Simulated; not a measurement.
# Ga10Mn4, a composed functional +U: a self-consistent calculation at fixed positions

Program: an electronic-structure code (development build), plane waves with its own PAW datasets. The cell is strained, with displaced atoms. It was generated, and needn't be a real material.

## Input

Lengths are in Å, energies in eV and positions fractional. Keys for the starting density, mixing and convergence are left out.

```yaml
crystal:
  lattice:
    - [8.993451, 0.09013, -0.004719]
    - [0.09013, 9.035292, 0.022924]
    - [-0.001443, 0.007011, 2.747883]
  atoms:
    - { symbol: Ga, position: [0.487018, 0.991467, 0.012436] }
    - { symbol: Ga, position: [0.99515, 0.480155, 0.000294] }
    - { symbol: Ga, position: [0.205294, 0.074749, 0.998967] }
    - { symbol: Ga, position: [0.923103, 0.214674, 0.019205] }
    - { symbol: Ga, position: [0.807324, 0.982326, 0.011034] }
    - { symbol: Ga, position: [0.061479, 0.797841, 0.919132] }
    - { symbol: Ga, position: [0.708196, 0.429499, 0.946904] }
    - { symbol: Ga, position: [0.40441, 0.296682, 0.018104] }
    - { symbol: Ga, position: [0.302839, 0.576223, 0.925226] }
    - { symbol: Ga, position: [0.54972, 0.721514, 0.00372] }
    - { symbol: Mn, position: [0.678208, 0.169198, 0.428677] }
    - { symbol: Mn, position: [0.823292, 0.685267, 0.497174] }
    - { symbol: Mn, position: [0.346823, 0.820241, 0.486832] }
    - { symbol: Mn, position: [0.167014, 0.301457, 0.496623] }
kpoints:
  mp_grid: { grid: [2, 2, 7], shift: [0.0, 0.5, 0.0] }
magnetization:
  spin_polarized: false
scf:
  occupations: { method: fermi_dirac }
  lower_state_search: "off"
hamiltonian:
  pseudopotentials: { kind: paw }
  xc: { exchange: { rpbe: 0.36, b88: 0.64 }, correlation: pbe }
  hubbard:
    projectors: all-electron-ortho-atomic
    sites: [{ species: Mn, l: d, u_eff: 3.59 }]
basis:
  ecutwfc: 420
```

## Result

- Free energy: -53513.6383 eV per cell, -3822.4027 eV per atom (its zero depends on the PAW datasets)
- Energy extrapolated to zero smearing: -53513.5234 eV per cell
- Valence electrons: 190
- k-points at the start of the run: 14
- Spin: not polarised

Electrons near each atom are the smooth valence density's integral over a sphere (radii in Å: Ga 1.40, Mn 1.40). The spheres may overlap, only waves up to 11 Å⁻¹ are summed, and the values aren't ionic charges.

| Atom | Electrons |
|---|---|
| Ga 1 | 12.33 |
| Ga 2 | 12.21 |
| Ga 3 | 12.15 |
| Ga 4 | 12.32 |
| Ga 5 | 12.23 |
| Ga 6 | 11.95 |
| Ga 7 | 12.01 |
| Ga 8 | 12.07 |
| Ga 9 | 12.03 |
| Ga 10 | 12.26 |
| Mn 11 | 14.64 |
| Mn 12 | 14.26 |
| Mn 13 | 14.78 |
| Mn 14 | 14.75 |

Eigenvalues of the Hubbard occupation matrices (for one spin):

- Mn 11 3d: 0.21 0.48 0.69 0.82 0.83
- Mn 12 3d: 0.20 0.23 0.81 0.82 0.90
- Mn 13 3d: 0.28 0.49 0.70 0.78 0.82
- Mn 14 3d: 0.24 0.57 0.65 0.79 0.81

Long-wave Fourier components of the smooth valence density, as its integral over the cell times exp(-iG·r), in electrons:

| h k l | d, Å | Re | Im |
|---|---|---|---|
| 0 1 0 | 9.034 | 4.74 | -4.63 |
| 1 0 0 | 8.992 | 0.07 | -1.25 |
| 1 1 0 | 6.438 | -8.91 | -7.38 |
| 1 -1 0 | 6.310 | -12.5 | 8.27 |
| 0 2 0 | 4.517 | -20.0 | -1.80 |
| 2 0 0 | 4.496 | -13.2 | 11.2 |
| 1 2 0 | 4.069 | 14.1 | 5.81 |
| 2 1 0 | 4.058 | -15.3 | 10.2 |
| 1 -2 0 | 4.004 | -13.5 | 6.45 |
| 2 -1 0 | 3.993 | 15.2 | -10.6 |
| 2 2 0 | 3.219 | -8.44 | 14.5 |
| 2 -2 0 | 3.155 | -7.79 | -11.6 |
| 0 3 0 | 3.011 | 3.89 | -7.96 |
| 3 0 0 | 2.997 | 0.58 | -8.80 |

A later search on this cell and these settings reached a state 2.7 meV per atom lower, so the state above isn't the ground state.
